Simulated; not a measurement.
# Zr2O9SrBa3, a composed functional: a self-consistent calculation at fixed positions

Program: an electronic-structure code (development build), plane waves with its own PAW datasets. The cell is a known structure type with other elements put in, then strained and with its atoms displaced. It was generated, and needn't be a real material.

## Input

Lengths are in Å, energies in eV and positions fractional. Keys for the starting density, mixing and convergence are left out.

```yaml
crystal:
  lattice:
    - [3.026996, 5.119363, 0.150787]
    - [-3.001652, 5.104731, 0.062582]
    - [0.110738, 0.154659, 7.558714]
  atoms:
    - { symbol: Zr, position: [0.32769, 0.34031, 0.168793] }
    - { symbol: Zr, position: [0.669298, 0.668604, 0.83543] }
    - { symbol: O, position: [0.158657, 0.675994, 0.333732] }
    - { symbol: O, position: [0.168459, 0.169428, 0.332078] }
    - { symbol: O, position: [0.669173, 0.171442, 0.335182] }
    - { symbol: O, position: [0.831326, 0.336894, 0.672849] }
    - { symbol: O, position: [0.330607, 0.837862, 0.669321] }
    - { symbol: O, position: [0.830403, 0.835205, 0.663272] }
    - { symbol: Sr, position: [0.997264, 0.002484, 0.498392] }
    - { symbol: Ba, position: [0.999251, 0.002152, 0.004774] }
    - { symbol: O, position: [0.494926, 0.506285, 0.996533] }
    - { symbol: O, position: [0.993319, 0.507336, 0.998378] }
    - { symbol: O, position: [0.495206, 0.997762, 0.003011] }
    - { symbol: Ba, position: [0.333921, 0.333519, 0.664336] }
    - { symbol: Ba, position: [0.665067, 0.664489, 0.331236] }
kpoints:
  mp_grid: { grid: [4, 4, 3], shift: [0.0, 0.0, 0.5] }
magnetization:
  spin_polarized: false
scf:
  occupations: { method: fermi_dirac }
  lower_state_search: "off"
hamiltonian:
  pseudopotentials: { kind: paw }
  xc: { exchange: { b88: 0.21, pbe: 0.79 }, correlation: lyp }
basis:
  ecutwfc: 420
```

## Result

- Free energy: -34899.2713 eV per cell, -2326.6181 eV per atom (its zero depends on the PAW datasets)
- Energy extrapolated to zero smearing: -34899.0850 eV per cell
- Valence electrons: 118
- k-points at the start of the run: 26
- Spin: not polarised

Electrons near each atom are the smooth valence density's integral over a sphere (radii in Å: Zr 1.40, O 0.95, Sr 1.40, Ba 1.40). The spheres may overlap, only waves up to 11 Å⁻¹ are summed, and the values aren't ionic charges.

| Atom | Electrons |
|---|---|
| Zr 1 | 10.26 |
| Zr 2 | 10.36 |
| O 3 | 5.67 |
| O 4 | 5.69 |
| O 5 | 5.64 |
| O 6 | 5.65 |
| O 7 | 5.62 |
| O 8 | 5.67 |
| Sr 9 | 8.94 |
| Ba 10 | 7.35 |
| O 11 | 5.72 |
| O 12 | 5.68 |
| O 13 | 5.69 |
| Ba 14 | 7.34 |
| Ba 15 | 7.35 |

Long-wave Fourier components of the smooth valence density, as its integral over the cell times exp(-iG·r), in electrons:

| h k l | d, Å | Re | Im |
|---|---|---|---|
| 0 0 1 | 7.551 | 1.80 | -0.38 |
| 1 0 0 | 5.200 | -0.97 | 0.15 |
| 0 1 0 | 5.182 | -1.65 | 0.54 |
| 1 1 0 | 5.109 | -1.47 | -0.36 |
| 1 0 1 | 4.378 | -21.9 | -0.59 |
| 1 1 1 | 4.315 | 1.37 | -1.19 |
| 0 1 -1 | 4.281 | 0.91 | 0.89 |
| 0 1 1 | 4.264 | -21.8 | 0.75 |
| 1 0 -1 | 4.194 | 1.66 | 0.38 |
| 1 1 -1 | 4.153 | -21.8 | -0.46 |
| 0 0 2 | 3.776 | -1.55 | 0.26 |
| 1 0 2 | 3.124 | -1.67 | 0.20 |
| 1 1 2 | 3.098 | 13.9 | 0.80 |
| 0 1 -2 | 3.058 | 13.6 | 1.18 |

This state isn't known to be the ground state.
